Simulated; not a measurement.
# Eu2Cr2Bi8, a composed functional: a self-consistent calculation at fixed positions

Program: an electronic-structure code (development build), plane waves with its own PAW datasets. The cell is a known structure type with other elements put in, at an estimated volume. It was generated, and needn't be a real material.

## Input

Lengths are in Å, energies in eV and positions fractional. Keys for the starting density, mixing and convergence are left out.

```yaml
crystal:
  lattice:
    - [-4.785419, 4.785419, 4.193784]
    - [4.785419, -4.785419, 4.193784]
    - [4.785419, 4.785419, -4.193784]
  atoms:
    - { symbol: Eu, position: [0.0, 0.0, 0.0] }
    - { symbol: Eu, position: [0.75, 0.25, 0.5] }
    - { symbol: Cr, position: [0.5, 0.5, 0.0] }
    - { symbol: Cr, position: [0.25, 0.75, 0.5] }
    - { symbol: Bi, position: [0.514, 0.332, 0.182] }
    - { symbol: Bi, position: [0.082, 0.4, 0.318] }
    - { symbol: Bi, position: [0.15, 0.332, 0.818] }
    - { symbol: Bi, position: [0.082, 0.764, 0.682] }
    - { symbol: Bi, position: [0.236, 0.918, 0.318] }
    - { symbol: Bi, position: [0.668, 0.486, 0.818] }
    - { symbol: Bi, position: [0.6, 0.918, 0.682] }
    - { symbol: Bi, position: [0.668, 0.85, 0.182] }
kpoints:
  mp_grid: { grid: [3, 3, 3], shift: [0.0, 0.0, 0.0] }
magnetization:
  spin_polarized: false
scf:
  occupations: { method: fermi_dirac }
  lower_state_search: standard
hamiltonian:
  pseudopotentials: { kind: paw }
  xc: { exchange: r2scan, correlation: pbe }
basis:
  ecutwfc: 500
```

## Result

- Free energy: -123572.7718 eV per cell, -10297.7310 eV per atom (its zero depends on the PAW datasets)
- Energy extrapolated to zero smearing: -123572.6145 eV per cell
- Valence electrons: 182
- k-points at the start of the run: 14 (the crystal's symmetry wasn't imposed)
- Spin: not polarised

Electrons near each atom are the smooth valence density's integral over a sphere (radii in Å: Eu 1.40, Cr 1.40, Bi 1.40). The spheres may overlap, only waves up to 11 Å⁻¹ are summed, and the values aren't ionic charges.

| Atom | Electrons |
|---|---|
| Eu 1 | 14.77 |
| Eu 2 | 14.77 |
| Cr 3 | 14.72 |
| Cr 4 | 14.72 |
| Bi 5 | 13.07 |
| Bi 6 | 13.07 |
| Bi 7 | 13.07 |
| Bi 8 | 13.07 |
| Bi 9 | 13.07 |
| Bi 10 | 13.07 |
| Bi 11 | 13.07 |
| Bi 12 | 13.07 |

Long-wave Fourier components of the smooth valence density, as its integral over the cell times exp(-iG·r), in electrons:

| h k l | d, Å | Re | Im |
|---|---|---|---|
| 0 1 0 | 6.308 | -3.02 | 3.02 |
| 0 1 -1 | 6.308 | -3.02 | -3.02 |
| 1 0 0 | 6.308 | -3.03 | -3.03 |
| 1 0 -1 | 6.308 | -3.03 | 3.03 |
| 1 -1 1 | 4.785 | 65.3 | 0.00 |
| 1 -1 -1 | 4.785 | 65.3 | 0.00 |
| 0 1 1 | 3.812 | -15.4 | -15.4 |
| 0 1 -2 | 3.812 | -15.4 | 15.4 |
| 1 0 1 | 3.812 | -15.3 | 15.3 |
| 1 0 -2 | 3.812 | -15.3 | -15.3 |
| 1 -2 0 | 3.812 | -15.4 | 15.4 |
| 1 -2 1 | 3.812 | -15.4 | -15.4 |
| 2 -1 0 | 3.812 | -15.3 | 15.3 |
| 2 -1 -1 | 3.812 | -15.3 | -15.3 |

This state isn't known to be the ground state.
